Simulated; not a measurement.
# LiPtGa2, PBE: a self-consistent calculation at fixed positions

Program: an electronic-structure code (development build), plane waves with its own PAW datasets. The cell is strained, with displaced atoms. It was generated, and needn't be a real material.

## Input

Lengths are in Å, energies in eV and positions fractional. Keys for the starting density, mixing and convergence are left out.

```yaml
crystal:
  lattice:
    - [-0.043656, 3.125196, 3.119635]
    - [2.962427, 0.088011, 2.987969]
    - [3.042182, 3.073284, 0.008256]
  atoms:
    - { symbol: Li, position: [0.006515, 0.01085, 0.970071] }
    - { symbol: Pt, position: [0.471871, 0.516844, 0.49535] }
    - { symbol: Ga, position: [0.239338, 0.25461, 0.249761] }
    - { symbol: Ga, position: [0.767594, 0.761858, 0.751113] }
kpoints:
  mp_grid: { grid: [5, 5, 5], shift: [0.0, 0.5, 0.5] }
magnetization:
  spin_polarized: false
scf:
  occupations: { method: fermi_dirac, width: 0.0243 }
  lower_state_search: "off"
hamiltonian:
  pseudopotentials: { kind: paw }
  xc: pbe
basis:
  ecutwfc: 420
```

## Result

- Free energy: -20295.9725 eV per cell, -5073.9931 eV per atom (its zero depends on the PAW datasets)
- Energy extrapolated to zero smearing: -20295.9711 eV per cell
- Valence electrons: 47
- k-points at the start of the run: 63
- Spin: not polarised

Electrons near each atom are the smooth valence density's integral over a sphere (radii in Å: Li 1.40, Pt 1.40, Ga 1.40). The spheres may overlap, only waves up to 11 Å⁻¹ are summed, and the values aren't ionic charges.

| Atom | Electrons |
|---|---|
| Li 1 | 3.09 |
| Pt 2 | 17.22 |
| Ga 3 | 12.24 |
| Ga 4 | 12.24 |

Long-wave Fourier components of the smooth valence density, as its integral over the cell times exp(-iG·r), in electrons:

| h k l | d, Å | Re | Im |
|---|---|---|---|
| 1 0 0 | 3.600 | -8.57 | -2.36 |
| 1 1 1 | 3.531 | -12.6 | -0.91 |
| 0 0 1 | 3.520 | -10.3 | 0.03 |
| 0 1 0 | 3.398 | -9.57 | 1.12 |
| 1 0 1 | 3.053 | -5.57 | 3.00 |
| 1 1 0 | 3.045 | -5.28 | 1.91 |
| 0 1 1 | 3.022 | -5.43 | 0.39 |
| 2 1 1 | 2.208 | 23.2 | 0.66 |
| 1 0 -1 | 2.191 | 23.5 | 0.45 |
| 1 1 2 | 2.162 | 23.1 | 0.17 |
| 1 -1 0 | 2.134 | 22.7 | 2.43 |
| 0 1 -1 | 2.108 | 22.6 | -2.01 |
| 1 2 1 | 2.102 | 22.5 | -1.85 |
| 2 1 0 | 1.879 | -6.63 | -1.34 |

This state isn't known to be the ground state.
